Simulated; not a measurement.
# Mn2Sb2S4Br2, r2SCAN: a self-consistent calculation at fixed positions

Program: an electronic-structure code (development build), plane waves with its own PAW datasets. The cell matches entry 1528449 of the Crystallography Open Database, at 0.966 times its volume per atom.

## Input

Lengths are in Å, energies in eV and positions fractional. Keys for the starting density, mixing and convergence are left out.

```yaml
crystal:
  lattice:
    - [6.26099354, 1.9031068, 0.0]
    - [6.26099354, -1.9031068, 0.0]
    - [0.16533886, 0.0, -9.4723312]
  atoms:
    - { symbol: Mn, position: [0.0, 0.0, 0.5] }
    - { symbol: Sb, position: [0.291, 0.291, 0.8094] }
    - { symbol: Sb, position: [0.709, 0.709, 0.1906] }
    - { symbol: S, position: [0.924, 0.924, 0.757] }
    - { symbol: S, position: [0.076, 0.076, 0.243] }
    - { symbol: Br, position: [0.366, 0.366, 0.4299] }
    - { symbol: Br, position: [0.634, 0.634, 0.5701] }
    - { symbol: S, position: [0.36, 0.36, 0.04884] }
    - { symbol: S, position: [0.64, 0.64, 0.95116] }
    - { symbol: Mn, position: [0.0, 0.0, 0.0] }
kpoints:
  mp_grid: { grid: [5, 5, 2], shift: [0.5, 0.5, 0.5] }
magnetization:
  spin_polarized: false
scf:
  occupations: { method: fermi_dirac, width: 0.0814 }
  lower_state_search: "off"
hamiltonian:
  pseudopotentials: { kind: paw }
  xc: r2scan
basis:
  ecutwfc: 500
```

## Result

- Free energy: -30016.4408 eV per cell, -3001.6441 eV per atom (its zero depends on the PAW datasets)
- Energy extrapolated to zero smearing: -30016.2759 eV per cell
- Valence electrons: 98
- k-points at the start of the run: 15
- Spin: not polarised

Electrons near each atom are the smooth valence density's integral over a sphere (radii in Å: Mn 1.40, Sb 1.40, S 1.32, Br 1.40). The spheres may overlap, only waves up to 11 Å⁻¹ are summed, and the values aren't ionic charges.

| Atom | Electrons |
|---|---|
| Mn 1 | 14.05 |
| Sb 2 | 12.97 |
| Sb 3 | 12.97 |
| S 4 | 5.34 |
| S 5 | 5.34 |
| Br 6 | 6.08 |
| Br 7 | 6.08 |
| S 8 | 5.35 |
| S 9 | 5.35 |
| Mn 10 | 14.12 |

Long-wave Fourier components of the smooth valence density, as its integral over the cell times exp(-iG·r), in electrons:

| h k l | d, Å | Re | Im |
|---|---|---|---|
| 0 0 1 | 9.472 | 9.56 | 0.00 |
| 1 1 0 | 6.260 | 7.36 | 0.00 |
| 1 1 1 | 5.265 | -19.3 | 0.00 |
| 1 1 -1 | 5.181 | 3.34 | 0.00 |
| 0 0 2 | 4.736 | 13.1 | 0.00 |
| 1 1 2 | 3.809 | 21.3 | 0.00 |
| 1 1 -2 | 3.746 | 40.1 | 0.00 |
| 0 1 0 | 3.642 | 14.4 | 0.00 |
| 1 0 0 | 3.642 | 14.4 | 0.00 |
| 0 1 1 | 3.405 | 9.73 | 0.00 |
| 1 0 1 | 3.405 | 9.73 | 0.00 |
| 0 1 -1 | 3.393 | -11.9 | 0.00 |
| 1 0 -1 | 3.393 | -11.9 | 0.00 |
| 0 0 3 | 3.157 | -15.3 | 0.00 |

This state isn't known to be the ground state.
